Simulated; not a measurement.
# Cd6Lu2, r2SCAN: a self-consistent calculation at fixed positions

Program: an electronic-structure code (development build), plane waves with its own PAW datasets. The cell matches entry 1524111 of the Crystallography Open Database, at 1.008 times its volume per atom.

## Input

Lengths are in Å, energies in eV and positions fractional. Keys for the starting density, mixing and convergence are left out.

```yaml
crystal:
  lattice:
    - [3.579114, 5.271925, 0.0]
    - [3.579114, -5.271925, 0.0]
    - [0.0, 0.0, -4.783181]
  atoms:
    - { symbol: Cd, position: [0.3079, 0.1179, 0.75] }
    - { symbol: Cd, position: [0.6921, 0.8821, 0.25] }
    - { symbol: Cd, position: [0.1179, 0.3079, 0.25] }
    - { symbol: Cd, position: [0.8821, 0.6921, 0.75] }
    - { symbol: Lu, position: [0.3679, 0.6321, 0.75] }
    - { symbol: Lu, position: [0.6321, 0.3679, 0.25] }
    - { symbol: Cd, position: [0.8249, 0.1751, 0.75] }
    - { symbol: Cd, position: [0.1751, 0.8249, 0.25] }
kpoints:
  mp_grid: { grid: [3, 3, 4], shift: [0.5, 0.5, 0.5] }
magnetization:
  spin_polarized: false
scf:
  occupations: { method: fermi_dirac }
  lower_state_search: "off"
hamiltonian:
  pseudopotentials: { kind: paw }
  xc: r2scan
basis:
  ecutwfc: 500
```

## Result

- Free energy: -79098.4501 eV per cell, -9887.3063 eV per atom (its zero depends on the PAW datasets)
- Energy extrapolated to zero smearing: -79098.3584 eV per cell
- Valence electrons: 170
- k-points at the start of the run: 8
- Spin: not polarised

Electrons near each atom are the smooth valence density's integral over a sphere (radii in Å: Cd 1.40, Lu 1.40). The spheres may overlap, only waves up to 11 Å⁻¹ are summed, and the values aren't ionic charges.

| Atom | Electrons |
|---|---|
| Cd 1 | 18.83 |
| Cd 2 | 18.83 |
| Cd 3 | 18.83 |
| Cd 4 | 18.83 |
| Lu 5 | 22.78 |
| Lu 6 | 22.78 |
| Cd 7 | 18.81 |
| Cd 8 | 18.81 |

Long-wave Fourier components of the smooth valence density, as its integral over the cell times exp(-iG·r), in electrons:

| h k l | d, Å | Re | Im |
|---|---|---|---|
| 0 1 0 | 5.922 | -0.20 | 0.00 |
| 1 0 0 | 5.922 | -0.20 | 0.00 |
| 1 -1 0 | 5.272 | 1.27 | 0.00 |
| 0 1 1 | 3.721 | -8.91 | 0.00 |
| 0 1 -1 | 3.721 | 8.91 | 0.00 |
| 1 0 1 | 3.721 | 8.91 | 0.00 |
| 1 0 -1 | 3.721 | -8.91 | 0.00 |
| 1 1 0 | 3.579 | 14.0 | 0.00 |
| 1 -1 1 | 3.542 | -5.79 | 0.00 |
| 1 -1 -1 | 3.542 | 5.79 | 0.00 |
| 1 -2 0 | 3.155 | -2.43 | 0.00 |
| 2 -1 0 | 3.155 | -2.43 | 0.00 |
| 0 2 0 | 2.961 | -36.3 | 0.00 |
| 2 0 0 | 2.961 | -36.3 | 0.00 |

This state isn't known to be the ground state.
